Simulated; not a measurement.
# Hf4O5FK, r2SCAN: a self-consistent calculation at fixed positions

Program: an electronic-structure code (development build), plane waves with its own PAW datasets. The cell is a known structure type with other elements put in, then strained and with its atoms displaced. It was generated, and needn't be a real material.

## Input

Lengths are in Å, energies in eV and positions fractional. Keys for the starting density, mixing and convergence are left out.

```yaml
crystal:
  lattice:
    - [4.427414, -0.037428, 0.054362]
    - [-0.037428, 4.320619, -0.017572]
    - [0.109601, -0.035427, 9.043057]
  atoms:
    - { symbol: Hf, position: [0.492848, 0.992953, 0.001789] }
    - { symbol: Hf, position: [0.003073, 0.519657, 0.000875] }
    - { symbol: O, position: [0.996074, 0.999756, 0.000386] }
    - { symbol: Hf, position: [0.503112, 0.490991, 0.239609] }
    - { symbol: Hf, position: [0.516083, 0.507871, 0.759998] }
    - { symbol: F, position: [0.488918, 0.504634, 0.50874] }
    - { symbol: O, position: [0.995414, 0.501518, 0.252231] }
    - { symbol: O, position: [0.503632, 0.004706, 0.248978] }
    - { symbol: O, position: [0.996421, 0.508206, 0.745886] }
    - { symbol: O, position: [0.503811, 0.99906, 0.750949] }
    - { symbol: K, position: [0.981694, 0.986886, 0.501035] }
kpoints:
  mp_grid: { grid: [4, 4, 2], shift: [0.5, 0.5, 0.5] }
magnetization:
  spin_polarized: false
scf:
  occupations: { method: fermi_dirac }
  lower_state_search: "off"
hamiltonian:
  pseudopotentials: { kind: paw }
  xc: r2scan
basis:
  ecutwfc: 500
```

## Result

- Free energy: -68142.0463 eV per cell, -6194.7315 eV per atom (its zero depends on the PAW datasets)
- Energy extrapolated to zero smearing: -68141.9778 eV per cell
- Valence electrons: 150
- k-points at the start of the run: 16
- Spin: not polarised

Electrons near each atom are the smooth valence density's integral over a sphere (radii in Å: Hf 1.40, O 0.95, F 0.96, K 1.40). The spheres may overlap, only waves up to 11 Å⁻¹ are summed, and the values aren't ionic charges.

| Atom | Electrons |
|---|---|
| Hf 1 | 24.21 |
| Hf 2 | 24.21 |
| O 3 | 5.78 |
| Hf 4 | 23.97 |
| Hf 5 | 23.98 |
| F 6 | 6.72 |
| O 7 | 5.68 |
| O 8 | 5.72 |
| O 9 | 5.68 |
| O 10 | 5.71 |
| K 11 | 7.80 |

Long-wave Fourier components of the smooth valence density, as its integral over the cell times exp(-iG·r), in electrons:

| h k l | d, Å | Re | Im |
|---|---|---|---|
| 0 0 1 | 9.041 | 43.0 | 0.01 |
| 0 0 2 | 4.520 | -2.63 | -1.79 |
| 1 0 0 | 4.426 | -36.3 | 2.14 |
| 0 1 0 | 4.320 | -36.0 | 4.32 |
| 1 0 1 | 4.014 | 0.38 | -1.41 |
| 1 0 -1 | 3.938 | 3.56 | -1.21 |
| 0 1 -1 | 3.910 | 5.18 | 3.12 |
| 0 1 1 | 3.886 | 0.15 | 2.28 |
| 1 0 2 | 3.202 | 39.4 | -2.72 |
| 0 1 -2 | 3.135 | 39.5 | 3.05 |
| 1 0 -2 | 3.125 | 39.3 | -4.17 |
| 1 -1 0 | 3.118 | -3.14 | -3.71 |
| 0 1 2 | 3.111 | 38.9 | 4.10 |
| 1 1 0 | 3.066 | -3.04 | 0.66 |

This state isn't known to be the ground state.
